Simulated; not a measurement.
# MgC, PBE: a self-consistent calculation at fixed positions

Program: an electronic-structure code (development build), plane waves with its own PAW datasets. The cell is a known structure type with other elements put in, then strained and with its atoms displaced. It was generated, and needn't be a real material.

## Input

Lengths are in Å, energies in eV and positions fractional. Keys for the starting density, mixing and convergence are left out.

```yaml
crystal:
  lattice:
    - [0.077909, 2.158624, 2.149145]
    - [2.095341, 0.057093, 2.169961]
    - [2.086691, 2.170789, 0.065744]
  atoms:
    - { symbol: Mg, position: [0.059673, 0.933488, 0.066944] }
    - { symbol: C, position: [0.525753, 0.566507, 0.409762] }
kpoints:
  mp_grid: { grid: [7, 7, 7], shift: [0.5, 0.0, 0.0] }
magnetization:
  spin_polarized: false
scf:
  occupations: { method: gaussian, width: 0.024 }
  lower_state_search: "off"
hamiltonian:
  pseudopotentials: { kind: paw }
  xc: pbe
basis:
  ecutwfc: 420
```

## Result

- Free energy: -2170.1631 eV per cell, -1085.0815 eV per atom (its zero depends on the PAW datasets)
- Energy extrapolated to zero smearing: -2170.1628 eV per cell
- Valence electrons: 14
- k-points at the start of the run: 172
- Spin: not polarised

Electrons near each atom are the smooth valence density's integral over a sphere (radii in Å: Mg 1.40, C 1.06). The spheres may overlap, only waves up to 11 Å⁻¹ are summed, and the values aren't ionic charges.

| Atom | Electrons |
|---|---|
| Mg 1 | 10.45 |
| C 2 | 3.77 |

Long-wave Fourier components of the smooth valence density, as its integral over the cell times exp(-iG·r), in electrons:

| h k l | d, Å | Re | Im |
|---|---|---|---|
| 1 1 1 | 2.507 | 4.21 | -2.41 |
| 0 1 0 | 2.419 | 4.24 | 3.38 |
| 0 0 1 | 2.405 | 4.35 | -3.63 |
| 1 0 0 | 2.384 | 4.21 | -2.07 |
| 1 0 1 | 2.135 | 5.45 | -3.65 |
| 1 1 0 | 2.125 | 7.10 | -0.52 |
| 0 1 1 | 2.050 | 7.07 | 0.18 |
| 2 1 1 | 1.521 | 3.81 | -3.21 |
| 1 2 1 | 1.506 | 4.97 | 0.00 |
| 1 1 2 | 1.503 | 3.55 | -3.01 |
| 0 1 -1 | 1.491 | 3.27 | 2.96 |
| 1 -1 0 | 1.455 | 3.49 | -3.02 |
| 1 0 -1 | 1.446 | 4.68 | -0.08 |
| 2 1 2 | 1.306 | 1.37 | -3.69 |

This state isn't known to be the ground state.
